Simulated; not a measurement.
# O2Re2Br5, a composed functional: a self-consistent calculation at fixed positions

Program: an electronic-structure code (development build), plane waves with its own PAW datasets. The cell is a crystal's, with a point defect. It was generated, and needn't be a real material.

## Input

Lengths are in Å, energies in eV and positions fractional. Keys for the starting density, mixing and convergence are left out.

```yaml
crystal:
  lattice:
    - [0.057399, 3.615673, -0.060975]
    - [8.579525, -1.68246, 0.123823]
    - [3.72062, 0.190223, -8.168699]
  atoms:
    - { symbol: O, position: [0.752619, 0.44171, 0.588211] }
    - { symbol: O, position: [0.272093, 0.53564, 0.401156] }
    - { symbol: Re, position: [0.251242, 0.387933, 0.673786] }
    - { symbol: Re, position: [0.817327, 0.585268, 0.328668] }
    - { symbol: Br, position: [0.340523, 0.645233, 0.77408] }
    - { symbol: Br, position: [0.651732, 0.310565, 0.265565] }
    - { symbol: Br, position: [0.563567, 0.207115, 0.937127] }
    - { symbol: Br, position: [0.395431, 0.744781, 0.066862] }
    - { symbol: Br, position: [0.055544, 0.11588, 0.6282] }
kpoints:
  mp_grid: { grid: [3, 1, 1], shift: [0, 0, 0] }
magnetization:
  spin_polarized: false
scf:
  occupations: { method: fermi_dirac, width: 0.0582 }
hamiltonian:
  pseudopotentials: { kind: paw }
  xc:
    exchange: pbe
    correlation: pbe
    exx: [{ coeff: 0.162, omega: 0.984 }, { coeff: 0.054 }]
basis:
  ecutwfc: 420
```

## Result

The hybrid ran on the mesh above. Its free energy and density were then corrected to a 5×3×3 mesh, by adding the change that a PBE run showed between the two meshes.

- Free energy: -36787.6258 eV per cell, -4087.5140 eV per atom (its zero depends on the PAW datasets)
- Valence electrons: 77
- k-points at the start of the run: 2
- Spin: not polarised

Electrons near each atom are the smooth valence density's integral over a sphere (radii in Å: O 0.95, Re 1.40, Br 1.40). The spheres may overlap, only waves up to 11 Å⁻¹ are summed, and the values aren't ionic charges.

| Atom | Electrons |
|---|---|
| O 1 | 5.80 |
| O 2 | 5.81 |
| Re 3 | 13.62 |
| Re 4 | 13.69 |
| Br 5 | 5.98 |
| Br 6 | 5.95 |
| Br 7 | 5.97 |
| Br 8 | 5.96 |
| Br 9 | 6.01 |

Long-wave Fourier components of the smooth valence density, as its integral over the cell times exp(-iG·r), in electrons:

| h k l | d, Å | Re | Im |
|---|---|---|---|
| 0 0 1 | 8.205 | -14.8 | 4.18 |
| 0 1 0 | 7.872 | -32.8 | -7.46 |
| 0 1 1 | 7.356 | 29.3 | 9.75 |
| 0 1 -1 | 4.795 | 4.20 | 1.26 |
| 0 1 2 | 4.449 | 1.48 | -3.91 |
| 0 2 1 | 4.288 | -26.9 | -2.52 |
| 0 0 2 | 4.103 | -10.5 | -2.00 |
| 0 2 0 | 3.936 | 3.59 | -5.44 |
| 0 2 2 | 3.678 | 16.2 | 2.50 |
| 1 0 0 | 3.532 | -3.75 | -3.07 |
| 1 -1 0 | 3.511 | 0.81 | -0.05 |
| 1 0 1 | 3.401 | 6.34 | -1.12 |
| 1 -1 -1 | 3.297 | 6.20 | -5.69 |
| 1 -1 1 | 3.163 | -19.2 | 7.00 |

This state isn't known to be the ground state.
